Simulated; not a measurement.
# NaCrS2, PBE: a self-consistent calculation at fixed positions

Program: an electronic-structure code (development build), plane waves with its own PAW datasets. The cell is strained, with displaced atoms. It was generated, and needn't be a real material.

## Input

Lengths are in Å, energies in eV and positions fractional. Keys for the starting density, mixing and convergence are left out.

```yaml
crystal:
  lattice:
    - [1.905466, 3.136755, -0.006204]
    - [-1.773943, 3.06082, -0.002208]
    - [-0.051147, -2.074733, 6.58117]
  atoms:
    - { symbol: Na, position: [0.501488, 0.501441, 0.482621] }
    - { symbol: Cr, position: [0.035252, 0.055906, 0.037064], spin: 3, spin_axis: [1.0, 0.0, 0.0] }
    - { symbol: S, position: [0.187705, 0.316575, 0.780525] }
    - { symbol: S, position: [0.691507, 0.742989, 0.202668] }
kpoints:
  mp_grid: { grid: [6, 6, 3], shift: [0.0, 0.0, 0.5] }
magnetization:
  noncollinear: true
  spin_orbit: false
  spin_spiral: { q: [0.0, 0.0, 0.0] }
scf:
  occupations: { method: gaussian, width: 0.107 }
hamiltonian:
  pseudopotentials: { kind: paw }
  xc: pbe
basis:
  ecutwfc: 420
```

## Result

- Free energy: -6671.2202 eV per cell, -1667.8051 eV per atom (its zero depends on the PAW datasets)
- Energy extrapolated to zero smearing: -6671.2201 eV per cell
- Valence electrons: 35
- k-points at the start of the run: 56
- Spin: spinor wavefunctions

Electrons near each atom are the smooth valence density's integral over a sphere (radii in Å: Na 1.40, Cr 1.40, S 1.32). The spheres may overlap, only waves up to 11 Å⁻¹ are summed, and the values aren't ionic charges. The spin moments are the program's own, under a smooth weight round each atom that overlaps its neighbours', so an atom can show some of a neighbour's spin and they needn't add up to the total. Each is in the spiral's frame at its atom.

| Atom | Electrons | Spin moment (x, y, z), μB |
|---|---|---|
| Na 1 | 8.34 | 0.00, 0.00, 0.00 |
| Cr 2 | 13.27 | 2.64, 0.00, 0.00 |
| S 3 | 5.25 | -0.03, 0.00, 0.00 |
| S 4 | 5.54 | 0.08, 0.00, 0.00 |

Long-wave Fourier components of the smooth valence density, as the integral over the cell of the density times exp(-iG·r), in electrons:

| h k l | d, Å | Re | Im |
|---|---|---|---|
| 0 0 1 | 6.578 | 6.60 | -3.60 |
| 0 0 2 | 3.289 | 10.1 | -3.51 |
| 1 0 0 | 3.178 | 2.66 | -1.99 |
| 0 1 0 | 3.068 | 0.93 | -2.93 |
| 1 0 -1 | 3.065 | 11.1 | -2.45 |
| 1 1 -1 | 3.061 | 2.10 | -2.34 |
| 0 1 -1 | 2.962 | 10.7 | -0.64 |
| 1 1 0 | 2.952 | 9.38 | -6.16 |
| 1 0 1 | 2.693 | 17.9 | -1.49 |
| 0 1 1 | 2.629 | 16.9 | -4.55 |
| 1 1 -2 | 2.626 | 18.4 | -2.04 |
| 1 0 -2 | 2.500 | 0.35 | 2.84 |
| 0 1 -2 | 2.440 | 1.27 | 2.51 |
| 1 1 1 | 2.433 | -1.97 | -6.71 |

This state isn't known to be the ground state.
